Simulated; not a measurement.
# Cu4Hf2Se6, PBE with spin-orbit coupling: a self-consistent calculation at fixed positions

Program: an electronic-structure code (development build), plane waves with its own PAW datasets. The cell is a known structure type with other elements put in, at an estimated volume. It was generated, and needn't be a real material.

## Input

Lengths are in Å, energies in eV and positions fractional. Keys for the starting density, mixing and convergence are left out.

```yaml
crystal:
  lattice:
    - [7.521945, 0.0, 0.0]
    - [0.0, 3.580174, 0.0]
    - [-1.26794, 0.0, 9.716144]
  atoms:
    - { symbol: Cu, position: [0.06445, 0.25, 0.65805] }
    - { symbol: Cu, position: [0.93555, 0.75, 0.34195] }
    - { symbol: Cu, position: [0.74973, 0.25, 0.00293] }
    - { symbol: Cu, position: [0.25027, 0.75, 0.99707] }
    - { symbol: Hf, position: [0.4096, 0.25, 0.33423] }
    - { symbol: Hf, position: [0.5904, 0.75, 0.66577] }
    - { symbol: Se, position: [0.13036, 0.25, 0.19044] }
    - { symbol: Se, position: [0.86964, 0.75, 0.80956] }
    - { symbol: Se, position: [0.45271, 0.25, 0.78917] }
    - { symbol: Se, position: [0.54729, 0.75, 0.21083] }
    - { symbol: Se, position: [0.69076, 0.25, 0.51355] }
    - { symbol: Se, position: [0.30924, 0.75, 0.48645] }
kpoints:
  mp_grid: { grid: [3, 5, 2], shift: [0.0, 0.0, 0.5] }
magnetization:
  noncollinear: true
  spin_orbit: true
scf:
  occupations: { method: fermi_dirac }
hamiltonian:
  pseudopotentials: { kind: paw_fr }
  xc: pbe
total_charge: -2
basis:
  ecutwfc: 420
```

## Result

- Free energy: -90775.6845 eV per cell, -7564.6404 eV per atom (its zero depends on the PAW datasets)
- Energy extrapolated to zero smearing: -90775.6075 eV per cell
- Valence electrons: 226
- k-points at the start of the run: 9
- Spin: spinor wavefunctions, with every site's spin moment under 0.01 μB

Electrons near each atom are the smooth valence density's integral over a sphere (radii in Å: Cu 1.40, Hf 1.40, Se 1.40). The spheres may overlap, only waves up to 11 Å⁻¹ are summed, and the values aren't ionic charges.

| Atom | Electrons |
|---|---|
| Cu 1 | 18.06 |
| Cu 2 | 18.06 |
| Cu 3 | 18.04 |
| Cu 4 | 18.04 |
| Hf 5 | 24.61 |
| Hf 6 | 24.61 |
| Se 7 | 15.17 |
| Se 8 | 15.17 |
| Se 9 | 15.31 |
| Se 10 | 15.31 |
| Se 11 | 15.44 |
| Se 12 | 15.44 |

Long-wave Fourier components of the smooth valence density, as its integral over the cell times exp(-iG·r), in electrons:

| h k l | d, Å | Re | Im |
|---|---|---|---|
| 0 0 1 | 9.716 | -20.2 | 0.00 |
| 1 0 0 | 7.459 | -26.3 | 0.00 |
| 1 0 -1 | 6.325 | 36.2 | 0.00 |
| 1 0 1 | 5.578 | -9.92 | 0.00 |
| 0 0 2 | 4.858 | -18.4 | 0.00 |
| 1 0 -2 | 4.335 | 0.94 | 0.00 |
| 1 0 2 | 3.849 | 7.54 | 0.00 |
| 2 0 0 | 3.729 | 7.45 | 0.00 |
| 2 0 -1 | 3.643 | -44.4 | 0.00 |
| 0 1 1 | 3.359 | -4.20 | 0.00 |
| 0 1 -1 | 3.359 | 4.20 | 0.00 |
| 2 0 1 | 3.340 | -14.0 | 0.00 |
| 0 0 3 | 3.239 | 38.2 | 0.00 |
| 1 1 0 | 3.228 | -3.47 | 0.00 |

This state isn't known to be the ground state.
